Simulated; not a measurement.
# TlS2CrN, HSE06: a self-consistent calculation at fixed positions

Program: an electronic-structure code (development build), plane waves with its own PAW datasets. The cell is a crystal's, with a point defect. It was generated, and needn't be a real material.

## Input

Lengths are in Å, energies in eV and positions fractional. Keys for the starting density, mixing and convergence are left out.

```yaml
crystal:
  lattice:
    - [3.551814, 0.00453, 0.013]
    - [-1.771984, 3.068276, -0.016998]
    - [-1.747752, 0.996212, 7.345267]
  atoms:
    - { symbol: Tl, position: [0.17929, 0.867526, 0.498002] }
    - { symbol: S, position: [0.394677, 0.617072, 0.167809] }
    - { symbol: Cr, position: [0.00819, 0.014657, 0.014198], spin: 3.0 }
    - { symbol: S, position: [0.615856, 0.407337, 0.816772] }
    - { symbol: "N", position: [0.858123, 0.28725, 0.256106] }
kpoints:
  mp_grid: { grid: [4, 4, 1], shift: [0, 0, 0] }
magnetization:
  spin_polarized: true
scf:
  occupations: { method: fermi_dirac }
hamiltonian:
  pseudopotentials: { kind: paw }
  xc: hse06
basis:
  ecutwfc: 420
```

## Result

The hybrid ran on the mesh above. Its free energy and density were then corrected to a 6×6×3 mesh, by adding the change that a PBE run showed between the two meshes.

- Free energy: -17010.4520 eV per cell, -3402.0904 eV per atom (its zero depends on the PAW datasets)
- Valence electrons: 44
- k-points at the start of the run: 10
- Spin: collinear
- Total spin moment of the cell: about 3.2 μB

Electrons near each atom are the smooth valence density's integral over a sphere (radii in Å: Tl 1.40, S 1.32, Cr 1.40, N 1.02). The spheres may overlap, only waves up to 11 Å⁻¹ are summed, and the values aren't ionic charges. The spin moments are the program's own, from other spheres that don't overlap.

| Atom | Electrons | Spin moment, μB |
|---|---|---|
| Tl 1 | 11.24 | -0.01 |
| S 2 | 5.74 | -0.08 |
| Cr 3 | 13.42 | 2.90 |
| S 4 | 5.34 | -0.14 |
| N 5 | 4.65 | -0.09 |

Long-wave Fourier components of the smooth valence density, as its integral over the cell times exp(-iG·r), in electrons:

| h k l | d, Å | Re | Im |
|---|---|---|---|
| 0 0 1 | 7.355 | 5.90 | -5.63 |
| 0 0 2 | 3.678 | 10.8 | -1.61 |
| 1 0 0 | 3.050 | 10.4 | -4.05 |
| 0 1 0 | 3.044 | 9.12 | 1.32 |
| 1 -1 -1 | 3.038 | 6.64 | 4.54 |
| 1 -1 0 | 2.966 | 4.75 | -4.56 |
| 1 0 -1 | 2.962 | 4.84 | 8.49 |
| 0 1 1 | 2.953 | 2.32 | -5.97 |
| 1 0 1 | 2.691 | 4.30 | 2.19 |
| 0 1 -1 | 2.691 | 3.67 | -4.61 |
| 1 -1 -2 | 2.672 | 4.96 | -4.53 |
| 1 -1 1 | 2.532 | 15.1 | 7.63 |
| 1 0 -2 | 2.521 | 12.4 | -7.01 |
| 0 1 2 | 2.512 | 15.8 | 4.75 |

This state isn't known to be the ground state. A hybrid can settle in a wrong state on a partly filled d or f shell, so these values are doubtful.
